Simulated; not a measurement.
# Gd2Ge2Ti2, PBE +U: a self-consistent calculation at fixed positions

Program: an electronic-structure code (development build), plane waves with its own PAW datasets. The cell matches entry 1522160 of the Crystallography Open Database, at 0.988 times its volume per atom.

## Input

Lengths are in Å, energies in eV and positions fractional. Keys for the starting density, mixing and convergence are left out.

```yaml
crystal:
  lattice:
    - [-2.02538979, 2.02538979, 7.70664052]
    - [2.02538979, -2.02538979, 7.70664052]
    - [2.02538979, 2.02538979, -7.70664052]
  atoms:
    - { symbol: Gd, position: [0.3252, 0.3252, 0.0] }
    - { symbol: Gd, position: [0.6748, 0.6748, 0.0] }
    - { symbol: Ge, position: [0.1214, 0.1214, 0.0] }
    - { symbol: Ge, position: [0.8786, 0.8786, 0.0] }
    - { symbol: Ti, position: [0.0, 0.5, 0.5] }
    - { symbol: Ti, position: [0.5, 0.0, 0.5] }
kpoints:
  mp_grid: { grid: [5, 5, 6], shift: [0.5, 0.5, 0.0] }
magnetization:
  spin_polarized: true
scf:
  occupations: { method: fermi_dirac }
hamiltonian:
  pseudopotentials: { kind: paw }
  xc: pbe
  hubbard:
    projectors: all-electron-ortho-atomic
    sites:
      - { species: Gd, l: f, u_eff: 5.15 }
      - { species: Ti, l: d, u_eff: 1.83 }
basis:
  ecutwfc: 420
```

## Result

- Free energy: -32254.3846 eV per cell, -5375.7308 eV per atom (its zero depends on the PAW datasets)
- Energy extrapolated to zero smearing: -32254.3475 eV per cell
- Valence electrons: 88
- k-points at the start of the run: 48
- Spin: collinear
- Total spin moment of the cell: about 18.2 μB

Electrons near each atom are the smooth valence density's integral over a sphere (radii in Å: Gd 1.40, Ge 1.40, Ti 1.40). The spheres may overlap, only waves up to 11 Å⁻¹ are summed, and the values aren't ionic charges. The spin moments are the program's own, from other spheres that don't overlap.

| Atom | Electrons | Spin moment, μB |
|---|---|---|
| Gd 1 | 15.73 | 7.27 |
| Gd 2 | 15.73 | 7.27 |
| Ge 3 | 13.23 | -0.10 |
| Ge 4 | 13.23 | -0.10 |
| Ti 5 | 10.81 | 1.08 |
| Ti 6 | 10.81 | 1.08 |

Long-wave Fourier components of the smooth valence density, as its integral over the cell times exp(-iG·r), in electrons:

| h k l | d, Å | Re | Im |
|---|---|---|---|
| 1 1 -1 | 7.707 | 4.09 | 0.00 |
| 0 1 0 | 3.918 | 4.52 | 0.00 |
| 0 1 -1 | 3.918 | 4.52 | 0.00 |
| 1 0 0 | 3.918 | 4.52 | 0.00 |
| 1 0 -1 | 3.918 | 4.52 | 0.00 |
| 2 2 -2 | 3.853 | -12.7 | 0.00 |
| 1 2 -1 | 3.181 | 8.23 | 0.00 |
| 1 2 -2 | 3.181 | 8.23 | 0.00 |
| 2 1 -2 | 3.181 | 8.23 | 0.00 |
| 2 1 -1 | 3.181 | 8.23 | 0.00 |
| 0 0 1 | 2.864 | 24.9 | 0.00 |
| 1 -1 0 | 2.864 | 24.9 | 0.00 |
| 0 2 -1 | 2.685 | -23.3 | 0.00 |
| 1 1 0 | 2.685 | -23.3 | 0.00 |

This state isn't known to be the ground state.
